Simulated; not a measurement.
# TiF6ZrSnSrLi2S4, r2SCAN: a self-consistent calculation at fixed positions

Program: an electronic-structure code (development build), plane waves with its own PAW datasets. The cell is a stack of two films. It was generated, and needn't be a real material.

## Input

Lengths are in Å, energies in eV and positions fractional. Keys for the starting density, mixing and convergence are left out.

```yaml
crystal:
  lattice:
    - [6.13509, 0.110419, -0.130623]
    - [-2.698451, 5.375336, 0.05662]
    - [-0.239025, -0.006017, 10.697208]
  atoms:
    - { symbol: Ti, position: [0.66501, 0.166151, 0.154812] }
    - { symbol: F, position: [0.871971, 0.031692, 0.043469] }
    - { symbol: F, position: [0.502322, 0.350687, 0.250267] }
    - { symbol: F, position: [0.32726, 0.00218, 0.040341] }
    - { symbol: F, position: [0.027801, 0.358254, 0.2377] }
    - { symbol: F, position: [0.501929, 0.82824, 0.25966] }
    - { symbol: F, position: [0.834768, 0.522465, 0.057545] }
    - { symbol: Zr, position: [0.343603, 0.522632, 0.358457] }
    - { symbol: Sn, position: [0.703573, 0.328823, 0.889475] }
    - { symbol: Sr, position: [0.438207, 0.651417, 0.629421] }
    - { symbol: Li, position: [0.815314, 0.299082, 0.506228] }
    - { symbol: Li, position: [0.09825, 0.990552, 0.757124] }
    - { symbol: S, position: [0.751404, 0.745948, 0.898497] }
    - { symbol: S, position: [0.136865, 0.353413, 0.864632] }
    - { symbol: S, position: [0.523152, 0.131681, 0.697468] }
    - { symbol: S, position: [0.92518, 0.704424, 0.563949] }
kpoints:
  mp_grid: { grid: [3, 4, 2], shift: [0.5, 0.0, 0.5] }
magnetization:
  spin_polarized: false
scf:
  occupations: { method: fermi_dirac }
  lower_state_search: "off"
hamiltonian:
  pseudopotentials: { kind: paw }
  xc: r2scan
basis:
  ecutwfc: 500
```

## Result

- Free energy: -25192.1326 eV per cell, -1574.5083 eV per atom (its zero depends on the PAW datasets)
- Energy extrapolated to zero smearing: -25191.9156 eV per cell
- Valence electrons: 120
- k-points at the start of the run: 12
- Spin: not polarised

Electrons near each atom are the smooth valence density's integral over a sphere (radii in Å: Ti 1.40, F 0.96, Zr 1.40, Sn 1.40, Sr 1.40, Li 1.40, S 1.32). The spheres may overlap, only waves up to 11 Å⁻¹ are summed, and the values aren't ionic charges.

| Atom | Electrons |
|---|---|
| Ti 1 | 10.59 |
| F 2 | 6.64 |
| F 3 | 6.74 |
| F 4 | 6.61 |
| F 5 | 6.71 |
| F 6 | 6.76 |
| F 7 | 6.72 |
| Zr 8 | 10.00 |
| Sn 9 | 12.25 |
| Sr 10 | 8.07 |
| Li 11 | 2.55 |
| Li 12 | 2.74 |
| S 13 | 5.18 |
| S 14 | 5.15 |
| S 15 | 5.40 |
| S 16 | 5.18 |

Long-wave Fourier components of the smooth valence density, as its integral over the cell times exp(-iG·r), in electrons:

| h k l | d, Å | Re | Im |
|---|---|---|---|
| 0 0 1 | 10.690 | 21.9 | -11.1 |
| 1 0 0 | 5.529 | -16.2 | 17.1 |
| 0 1 0 | 5.423 | -11.7 | -16.0 |
| 0 0 2 | 5.345 | -6.58 | -5.09 |
| 1 -1 0 | 5.138 | -13.8 | 2.37 |
| 1 0 -1 | 4.992 | 9.70 | 12.7 |
| 0 1 1 | 4.836 | 5.11 | -14.6 |
| 0 1 -1 | 4.836 | 18.6 | -20.0 |
| 1 0 1 | 4.834 | 3.43 | 26.9 |
| 1 -1 -1 | 4.698 | -21.8 | -19.5 |
| 1 -1 1 | 4.566 | 2.70 | -7.39 |
| 1 0 -2 | 3.921 | 10.5 | 8.65 |
| 0 1 2 | 3.807 | 8.29 | -7.51 |
| 0 1 -2 | 3.807 | 0.62 | 24.5 |

This state isn't known to be the ground state.
